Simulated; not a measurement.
# Na2Cl8Mn3Rh, PBE: a self-consistent calculation at fixed positions

Program: an electronic-structure code (development build), plane waves with its own PAW datasets. The cell is a crystal's, with a point defect. It was generated, and needn't be a real material.

## Input

Lengths are in Å, energies in eV and positions fractional. Keys for the starting density, mixing and convergence are left out.

```yaml
crystal:
  lattice:
    - [7.516041, 0.234853, 0.026157]
    - [-3.554631, 6.414606, 0.082327]
    - [-3.667316, 2.156402, 6.707724]
  atoms:
    - { symbol: Na, position: [0.158757, 0.841133, 0.478225] }
    - { symbol: Na, position: [0.841561, 0.162595, 0.514319] }
    - { symbol: Cl, position: [0.905956, 0.104249, 0.211582] }
    - { symbol: Cl, position: [0.899949, 0.57618, 0.212813] }
    - { symbol: Cl, position: [0.403441, 0.102352, 0.217039] }
    - { symbol: Cl, position: [0.088801, 0.906158, 0.774325] }
    - { symbol: Cl, position: [0.587311, 0.900513, 0.784013] }
    - { symbol: Cl, position: [0.084769, 0.411651, 0.777465] }
    - { symbol: Mn, position: [0.496997, 0.995069, 0.001747] }
    - { symbol: Mn, position: [0.991747, 0.501378, 0.994959] }
    - { symbol: Mn, position: [0.493529, 0.503935, 0.998101] }
    - { symbol: Cl, position: [0.401623, 0.589591, 0.222687] }
    - { symbol: Cl, position: [0.606989, 0.411285, 0.792993] }
    - { symbol: Rh, position: [0.712053, 0.52362, 0.421803] }
kpoints:
  mp_grid: { grid: [3, 3, 3], shift: [0.5, 0.5, 0.0] }
magnetization:
  spin_polarized: false
scf:
  occupations: { method: fermi_dirac }
  lower_state_search: "off"
hamiltonian:
  pseudopotentials: { kind: paw }
  xc: pbe
basis:
  ecutwfc: 420
```

## Result

- Free energy: -29712.7685 eV per cell, -2122.3406 eV per atom (its zero depends on the PAW datasets)
- Energy extrapolated to zero smearing: -29712.3288 eV per cell
- Valence electrons: 136
- k-points at the start of the run: 14
- Spin: not polarised

Electrons near each atom are the smooth valence density's integral over a sphere (radii in Å: Na 1.40, Cl 1.28, Mn 1.40, Rh 1.40). The spheres may overlap, only waves up to 11 Å⁻¹ are summed, and the values aren't ionic charges.

| Atom | Electrons |
|---|---|
| Na 1 | 8.22 |
| Na 2 | 8.25 |
| Cl 3 | 6.18 |
| Cl 4 | 6.25 |
| Cl 5 | 6.18 |
| Cl 6 | 6.18 |
| Cl 7 | 6.18 |
| Cl 8 | 6.17 |
| Mn 9 | 13.88 |
| Mn 10 | 14.02 |
| Mn 11 | 13.96 |
| Cl 12 | 6.27 |
| Cl 13 | 6.16 |
| Rh 14 | 16.07 |

Long-wave Fourier components of the smooth valence density, as its integral over the cell times exp(-iG·r), in electrons:

| h k l | d, Å | Re | Im |
|---|---|---|---|
| 0 0 1 | 6.687 | 21.3 | -7.11 |
| 1 0 0 | 6.382 | -7.73 | 15.3 |
| 0 1 0 | 6.149 | -20.7 | 2.17 |
| 1 -1 -1 | 6.059 | -3.96 | 15.1 |
| 0 1 1 | 5.540 | -8.35 | 5.01 |
| 1 0 -1 | 5.514 | -23.5 | -14.3 |
| 1 -1 0 | 5.335 | -15.1 | -13.4 |
| 1 0 1 | 4.051 | -13.0 | -8.32 |
| 1 -1 -2 | 3.950 | -27.4 | -10.2 |
| 0 1 -1 | 3.921 | -9.28 | -6.81 |
| 1 1 0 | 3.867 | 3.98 | -15.1 |
| 2 -1 -1 | 3.752 | -9.77 | -4.28 |
| 1 -2 -1 | 3.664 | 3.49 | -11.5 |
| 0 1 2 | 3.462 | -14.4 | -9.56 |

This state isn't known to be the ground state.
